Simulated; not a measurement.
# BaTiO3, a composed functional: a self-consistent calculation at fixed positions

Program: an electronic-structure code (development build), plane waves with its own PAW datasets. The cell matches entry 2100862 of the Crystallography Open Database, at 1.047 times its volume per atom.

## Input

Lengths are in Å, energies in eV and positions fractional. Keys for the starting density, mixing and convergence are left out.

```yaml
crystal:
  lattice:
    - [4.06798729, 0.0, 0.0]
    - [0.0, 4.06798729, 0.0]
    - [0.0, 0.0, 4.06798729]
  atoms:
    - { symbol: Ba, position: [0.5, 0.5, 0.5] }
    - { symbol: Ti, position: [0.0, 0.0, 0.0] }
    - { symbol: O, position: [0.5, 0.0, 0.0] }
    - { symbol: O, position: [0.0, 0.5, 0.0] }
    - { symbol: O, position: [0.0, 0.0, 0.5] }
kpoints:
  mp_grid: { grid: [5, 5, 5], shift: [0.5, 0.5, 0.5] }
magnetization:
  spin_polarized: false
scf:
  occupations: { method: fermi_dirac, width: 0.142 }
  lower_state_search: "off"
hamiltonian:
  pseudopotentials: { kind: paw }
  xc:
    exchange: { pbe: { weight: 1.0, kappa: 0.629, mu: 0.1945 } }
    correlation: pbe
basis:
  ecutwfc: 420
```

## Result

- Free energy: -10113.5781 eV per cell, -2022.7156 eV per atom (its zero depends on the PAW datasets)
- Energy extrapolated to zero smearing: -10113.5776 eV per cell
- Valence electrons: 40
- k-points at the start of the run: 10
- Spin: not polarised

Electrons near each atom are the smooth valence density's integral over a sphere (radii in Å: Ba 1.40, Ti 1.40, O 0.95). The spheres may overlap, only waves up to 11 Å⁻¹ are summed, and the values aren't ionic charges.

| Atom | Electrons |
|---|---|
| Ba 1 | 7.40 |
| Ti 2 | 11.45 |
| O 3 | 5.66 |
| O 4 | 5.66 |
| O 5 | 5.66 |

Long-wave Fourier components of the smooth valence density, as its integral over the cell times exp(-iG·r), in electrons:

| h k l | d, Å | Re | Im |
|---|---|---|---|
| 0 0 1 | 4.068 | 8.53 | 0.00 |
| 0 1 0 | 4.068 | 8.53 | 0.00 |
| 1 0 0 | 4.068 | 8.53 | 0.00 |
| 0 1 1 | 2.877 | 5.67 | 0.00 |
| 0 1 -1 | 2.877 | 5.67 | 0.00 |
| 1 0 1 | 2.877 | 5.67 | 0.00 |
| 1 0 -1 | 2.877 | 5.67 | 0.00 |
| 1 1 0 | 2.877 | 5.67 | 0.00 |
| 1 -1 0 | 2.877 | 5.67 | 0.00 |
| 1 1 1 | 2.349 | -7.18 | 0.00 |
| 1 1 -1 | 2.349 | -7.18 | 0.00 |
| 1 -1 1 | 2.349 | -7.18 | 0.00 |
| 1 -1 -1 | 2.349 | -7.18 | 0.00 |
| 0 0 2 | 2.034 | 15.1 | 0.00 |

This state isn't known to be the ground state.
